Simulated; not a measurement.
# Cu2Sc2O4, PBE with spin-orbit coupling: a self-consistent calculation at fixed positions

Program: an electronic-structure code (development build), plane waves with its own PAW datasets. The cell is a known structure type with other elements put in, at an estimated volume. It was generated, and needn't be a real material.

## Input

Lengths are in Å, energies in eV and positions fractional. Keys for the starting density, mixing and convergence are left out.

```yaml
crystal:
  lattice:
    - [1.525915, 2.642961, 0.0]
    - [-1.525915, 2.642961, 0.0]
    - [0.0, 0.0, 11.692195]
  atoms:
    - { symbol: Cu, position: [0.3333, 0.3334, 0.25], spin: 1, spin_axis: [0.0, 0.0, 1.0] }
    - { symbol: Cu, position: [0.6666, 0.6667, 0.75], spin: 1, spin_axis: [0.0, 0.0, 1.0] }
    - { symbol: Sc, position: [0.0, 0.0, 0.0] }
    - { symbol: Sc, position: [0.0, 0.0, 0.5] }
    - { symbol: O, position: [0.3333, 0.3334, 0.0818] }
    - { symbol: O, position: [0.6666, 0.6667, 0.5818] }
    - { symbol: O, position: [0.3333, 0.3334, 0.4182] }
    - { symbol: O, position: [0.6667, 0.6667, 0.9182] }
kpoints:
  mp_grid: { grid: [7, 7, 2], shift: [0.0, 0.0, 0.5] }
magnetization:
  noncollinear: true
  spin_orbit: true
scf:
  occupations: { method: gaussian, width: 0.0199 }
hamiltonian:
  pseudopotentials: { kind: paw_fr }
  xc: pbe
basis:
  ecutwfc: 420
```

## Result

- Free energy: -19800.0868 eV per cell, -2475.0109 eV per atom (its zero depends on the PAW datasets)
- Energy extrapolated to zero smearing: -19800.0868 eV per cell
- Valence electrons: 84
- k-points at the start of the run: 98
- Spin: spinor wavefunctions, with every site's spin moment under 0.01 μB

Electrons near each atom are the smooth valence density's integral over a sphere (radii in Å: Cu 1.40, Sc 1.40, O 0.95). The spheres may overlap, only waves up to 11 Å⁻¹ are summed, and the values aren't ionic charges.

| Atom | Electrons |
|---|---|
| Cu 1 | 18.48 |
| Cu 2 | 18.48 |
| Sc 3 | 10.71 |
| Sc 4 | 10.71 |
| O 5 | 5.81 |
| O 6 | 5.81 |
| O 7 | 5.81 |
| O 8 | 5.81 |

Long-wave Fourier components of the smooth valence density, as its integral over the cell times exp(-iG·r), in electrons:

| h k l | d, Å | Re | Im |
|---|---|---|---|
| 0 0 2 | 5.846 | -5.00 | 0.00 |
| 0 0 4 | 2.923 | 33.0 | 0.00 |
| 0 1 0 | 2.643 | -10.6 | 0.01 |
| 1 0 0 | 2.643 | -10.6 | -0.01 |
| 1 1 0 | 2.643 | -10.6 | 0.00 |
| 0 1 1 | 2.578 | -30.2 | 0.01 |
| 0 1 -1 | 2.578 | 30.2 | -0.01 |
| 1 0 1 | 2.578 | -30.2 | -0.01 |
| 1 0 -1 | 2.578 | 30.2 | 0.01 |
| 1 1 1 | 2.578 | 30.2 | 0.00 |
| 1 1 -1 | 2.578 | -30.2 | 0.00 |
| 0 1 2 | 2.408 | 19.3 | 0.00 |
| 0 1 -2 | 2.408 | 19.3 | 0.00 |
| 1 0 2 | 2.408 | 19.3 | 0.01 |

This state isn't known to be the ground state.
